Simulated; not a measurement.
# MnN2C2S2, r2SCAN: a self-consistent calculation at fixed positions

Program: an electronic-structure code (development build), plane waves with its own PAW datasets. The cell is a known structure type with other elements put in, at an estimated volume. It was generated, and needn't be a real material.

## Input

Lengths are in Å, energies in eV and positions fractional. Keys for the starting density, mixing and convergence are left out.

```yaml
crystal:
  lattice:
    - [0.0, 3.740486, 0.0]
    - [5.351404, -1.870243, 0.0]
    - [1.752592, 0.0, -5.939434]
  atoms:
    - { symbol: Mn, position: [0.0, 0.0, 0.0] }
    - { symbol: "N", position: [0.86201, 0.72402, 0.82944] }
    - { symbol: "N", position: [0.13799, 0.27598, 0.17056] }
    - { symbol: C, position: [0.7618, 0.5236, 0.7829] }
    - { symbol: C, position: [0.2382, 0.4764, 0.2171] }
    - { symbol: S, position: [0.6218, 0.2436, 0.739] }
    - { symbol: S, position: [0.3782, 0.7564, 0.261] }
kpoints:
  mp_grid: { grid: [5, 4, 3], shift: [0.5, 0.5, 0.5] }
magnetization:
  spin_polarized: false
scf:
  occupations: { method: fermi_dirac }
  lower_state_search: "off"
hamiltonian:
  pseudopotentials: { kind: paw }
  xc: r2scan
basis:
  ecutwfc: 500
```

## Result

- Free energy: -6986.5712 eV per cell, -998.0816 eV per atom (its zero depends on the PAW datasets)
- Energy extrapolated to zero smearing: -6986.4713 eV per cell
- Valence electrons: 45
- k-points at the start of the run: 30
- Spin: not polarised

Electrons near each atom are the smooth valence density's integral over a sphere (radii in Å: Mn 1.40, N 1.02, C 1.06, S 1.32). The spheres may overlap, only waves up to 11 Å⁻¹ are summed, and the values aren't ionic charges.

| Atom | Electrons |
|---|---|
| Mn 1 | 14.38 |
| N 2 | 5.30 |
| N 3 | 5.30 |
| C 4 | 4.86 |
| C 5 | 4.86 |
| S 6 | 5.75 |
| S 7 | 5.75 |

Long-wave Fourier components of the smooth valence density, as its integral over the cell times exp(-iG·r), in electrons:

| h k l | d, Å | Re | Im |
|---|---|---|---|
| 0 0 1 | 5.939 | 18.4 | 0.00 |
| 0 1 0 | 5.133 | 5.55 | 0.00 |
| 0 1 1 | 4.577 | 10.6 | 0.00 |
| 1 0 0 | 3.514 | 11.9 | 0.00 |
| 1 -1 0 | 3.514 | 11.9 | 0.00 |
| 0 1 -1 | 3.433 | 10.4 | 0.00 |
| 1 0 1 | 3.162 | 0.09 | 0.00 |
| 1 -1 -1 | 3.162 | 0.09 | 0.00 |
| 0 0 2 | 2.970 | -2.18 | 0.00 |
| 0 1 2 | 2.959 | 8.17 | 0.00 |
| 1 0 -1 | 2.904 | 24.3 | 0.00 |
| 1 -1 1 | 2.904 | 24.3 | 0.00 |
| 0 2 1 | 2.644 | 11.0 | 0.00 |
| 0 2 0 | 2.566 | 3.32 | 0.00 |

This state isn't known to be the ground state.
